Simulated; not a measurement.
# Tl2Ho2, r2SCAN: a self-consistent calculation at fixed positions

Program: an electronic-structure code (development build), plane waves with its own PAW datasets. The cell matches entry 2310948 of the Crystallography Open Database, at 1.008 times its volume per atom.

## Input

Lengths are in Å, energies in eV and positions fractional. Keys for the starting density, mixing and convergence are left out.

```yaml
crystal:
  lattice:
    - [7.46075381, 0.0, 0.0]
    - [0.0, 3.7303769, 0.0]
    - [0.0, 0.0, 3.7303769]
  atoms:
    - { symbol: Tl, position: [0.25, 0.5, 0.5] }
    - { symbol: Tl, position: [0.75, 0.5, 0.5] }
    - { symbol: Ho, position: [0.0, 0.0, 0.0], spin: 4.0 }
    - { symbol: Ho, position: [0.5, 0.0, 0.0], spin: -4.0 }
kpoints:
  mp_grid: { grid: [3, 5, 5], shift: [0.5, 0.5, 0.5] }
magnetization:
  spin_polarized: true
scf:
  occupations: { method: cold, width: 0.181 }
hamiltonian:
  pseudopotentials: { kind: paw }
  xc: r2scan
basis:
  ecutwfc: 500
```

## Result

- Free energy: -45583.2519 eV per cell, -11395.8130 eV per atom (its zero depends on the PAW datasets)
- Energy extrapolated to zero smearing: -45583.2402 eV per cell
- Valence electrons: 68
- k-points at the start of the run: 38 (the crystal's symmetry wasn't imposed)
- Spin: collinear
- Total spin moment of the cell: about 0.0 μB

Electrons near each atom are the smooth valence density's integral over a sphere (radii in Å: Tl 1.40, Ho 1.40). The spheres may overlap, only waves up to 11 Å⁻¹ are summed, and the values aren't ionic charges. The spin moments are the program's own, from other spheres that don't overlap.

| Atom | Electrons | Spin moment, μB |
|---|---|---|
| Tl 1 | 11.49 | 0.00 |
| Tl 2 | 11.49 | 0.00 |
| Ho 3 | 18.87 | 3.54 |
| Ho 4 | 18.87 | -3.54 |

Long-wave Fourier components of the smooth valence density, as its integral over the cell times exp(-iG·r), in electrons:

| h k l | d, Å | Re | Im |
|---|---|---|---|
| 2 0 0 | 3.730 | 13.7 | 0.00 |
| 0 0 1 | 3.730 | 13.6 | 0.00 |
| 0 1 0 | 3.730 | 13.6 | 0.00 |
| 2 0 1 | 2.638 | 36.4 | 0.00 |
| 2 0 -1 | 2.638 | 36.4 | 0.00 |
| 2 1 0 | 2.638 | 36.4 | 0.00 |
| 2 -1 0 | 2.638 | 36.4 | 0.00 |
| 0 1 1 | 2.638 | 36.4 | 0.00 |
| 0 1 -1 | 2.638 | 36.4 | 0.00 |
| 2 1 1 | 2.154 | 12.1 | 0.00 |
| 2 1 -1 | 2.154 | 12.1 | 0.00 |
| 2 -1 1 | 2.154 | 12.1 | 0.00 |
| 2 -1 -1 | 2.154 | 12.1 | 0.00 |
| 4 0 0 | 1.865 | 23.7 | 0.00 |

This state isn't known to be the ground state. An open f shell has many self-consistent states, and a run often ends in a higher one.
